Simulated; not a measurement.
# O6Ti2B2, a composed functional: a self-consistent calculation at fixed positions

Program: an electronic-structure code (development build), plane waves with its own PAW datasets. The cell is a slab in vacuum. It was generated, and needn't be a real material.

## Input

Lengths are in Å, energies in eV and positions fractional. Keys for the starting density, mixing and convergence are left out.

```yaml
crystal:
  lattice:
    - [5.581593, 0.0, 0.0]
    - [-1.886157, 4.195885, 0.0]
    - [0.0, 0.0, 13.722123]
  atoms:
    - { symbol: O, position: [0.673745, 0.119904, 0.10922] }
    - { symbol: O, position: [0.724791, 0.60043, 0.029855] }
    - { symbol: O, position: [0.634085, 0.519457, 0.196541] }
    - { symbol: O, position: [0.071825, 0.417913, 0.255407] }
    - { symbol: O, position: [0.215913, 0.556176, 0.066363] }
    - { symbol: O, position: [0.11466, 0.990774, 0.169794] }
    - { symbol: Ti, position: [0.958187, 0.097503, 0.048817] }
    - { symbol: Ti, position: [0.391556, 0.75868, 0.194266] }
    - { symbol: B, position: [0.715018, 0.462459, 0.115551] }
    - { symbol: B, position: [0.0714, 0.140796, 0.253141] }
kpoints:
  mp_grid: { grid: [4, 4, 1], shift: [0.5, 0.0, 0.0] }
magnetization:
  spin_polarized: false
scf:
  occupations: { method: fermi_dirac }
  lower_state_search: "off"
hamiltonian:
  pseudopotentials: { kind: paw }
  xc: { exchange: slater, correlation: lyp }
basis:
  ecutwfc: 420
```

## Result

- Free energy: -8438.9636 eV per cell, -843.8964 eV per atom (its zero depends on the PAW datasets)
- Energy extrapolated to zero smearing: -8438.8321 eV per cell
- Valence electrons: 66
- k-points at the start of the run: 8
- Spin: not polarised

Electrons near each atom are the smooth valence density's integral over a sphere (radii in Å: O 0.95, Ti 1.40, B 1.15). The spheres may overlap, only waves up to 11 Å⁻¹ are summed, and the values aren't ionic charges.

| Atom | Electrons |
|---|---|
| O 1 | 5.80 |
| O 2 | 5.80 |
| O 3 | 5.88 |
| O 4 | 5.85 |
| O 5 | 5.50 |
| O 6 | 5.77 |
| Ti 7 | 11.31 |
| Ti 8 | 11.01 |
| B 9 | 5.64 |
| B 10 | 4.54 |

Long-wave Fourier components of the smooth valence density, as the integral over the cell of the density times exp(-iG·r), in electrons:

| h k l | d, Å | Re | Im |
|---|---|---|---|
| 0 0 1 | 13.722 | 37.5 | -43.1 |
| 0 0 2 | 6.861 | -4.45 | -35.2 |
| 1 0 0 | 5.091 | 6.33 | 0.63 |
| 1 0 1 | 4.773 | 0.31 | 4.26 |
| 1 0 -1 | 4.773 | 8.54 | 6.87 |
| 0 0 3 | 4.574 | -8.97 | -6.78 |
| 0 1 0 | 4.196 | -3.19 | 1.77 |
| 1 -1 0 | 4.189 | 2.01 | 11.7 |
| 1 0 2 | 4.088 | 7.47 | 11.2 |
| 1 0 -2 | 4.088 | 3.99 | 9.35 |
| 0 1 1 | 4.013 | 3.02 | 3.22 |
| 0 1 -1 | 4.013 | -1.59 | -2.21 |
| 1 -1 1 | 4.006 | 11.2 | 7.63 |
| 1 -1 -1 | 4.006 | -3.91 | 4.26 |

This state isn't known to be the ground state.
